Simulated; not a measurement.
# RbZn4P2Cu, PBE: a self-consistent calculation at fixed positions

Program: an electronic-structure code (development build), plane waves with its own PAW datasets. The cell is a crystal's, with a point defect. It was generated, and needn't be a real material.

## Input

Lengths are in Å, energies in eV and positions fractional. Keys for the starting density, mixing and convergence are left out.

```yaml
crystal:
  lattice:
    - [4.024474, 0.025346, -0.025529]
    - [0.025346, 4.081436, 0.004037]
    - [-0.063324, 0.010013, 9.584929]
  atoms:
    - { symbol: Rb, position: [0.981919, 0.977167, 0.492396] }
    - { symbol: Zn, position: [0.03866, 0.464482, 0.170618] }
    - { symbol: Zn, position: [0.55572, 0.948281, 0.146628] }
    - { symbol: Zn, position: [0.001204, 0.544488, 0.863233] }
    - { symbol: Zn, position: [0.548426, 0.960843, 0.842025] }
    - { symbol: P, position: [0.49654, 0.492755, 0.27554] }
    - { symbol: Cu, position: [0.47026, 0.518877, 0.700477] }
    - { symbol: P, position: [0.956865, 0.026918, 0.977753] }
kpoints:
  mp_grid: { grid: [5, 5, 2], shift: [0.0, 0.5, 0.5] }
magnetization:
  spin_polarized: false
scf:
  occupations: { method: fermi_dirac }
  lower_state_search: "off"
hamiltonian:
  pseudopotentials: { kind: paw }
  xc: pbe
basis:
  ecutwfc: 420
```

## Result

- Free energy: -24679.0023 eV per cell, -3084.8753 eV per atom (its zero depends on the PAW datasets)
- Energy extrapolated to zero smearing: -24678.9715 eV per cell
- Valence electrons: 86
- k-points at the start of the run: 25
- Spin: not polarised

Electrons near each atom are the smooth valence density's integral over a sphere (radii in Å: Rb 1.40, Zn 1.40, P 1.39, Cu 1.40). The spheres may overlap, only waves up to 11 Å⁻¹ are summed, and the values aren't ionic charges.

| Atom | Electrons |
|---|---|
| Rb 1 | 7.47 |
| Zn 2 | 11.55 |
| Zn 3 | 11.46 |
| Zn 4 | 11.52 |
| Zn 5 | 11.64 |
| P 6 | 4.83 |
| Cu 7 | 18.42 |
| P 8 | 4.93 |

Long-wave Fourier components of the smooth valence density, as its integral over the cell times exp(-iG·r), in electrons:

| h k l | d, Å | Re | Im |
|---|---|---|---|
| 0 0 1 | 9.584 | 16.2 | 12.5 |
| 0 0 2 | 4.792 | -21.5 | -6.20 |
| 0 1 0 | 4.081 | -10.8 | 8.12 |
| 1 0 0 | 4.024 | -9.82 | 2.14 |
| 0 1 1 | 3.758 | -2.46 | -8.48 |
| 0 1 -1 | 3.752 | 7.81 | 12.5 |
| 1 0 -1 | 3.728 | 1.75 | 16.8 |
| 1 0 1 | 3.693 | 3.66 | -10.0 |
| 0 0 3 | 3.195 | -22.2 | -3.62 |
| 0 1 2 | 3.110 | 18.1 | 5.48 |
| 0 1 -2 | 3.104 | 22.3 | -9.41 |
| 1 0 -2 | 3.102 | 22.4 | -7.85 |
| 1 0 2 | 3.062 | 16.3 | 13.0 |
| 1 1 0 | 2.884 | -11.2 | 5.48 |

This state isn't known to be the ground state.
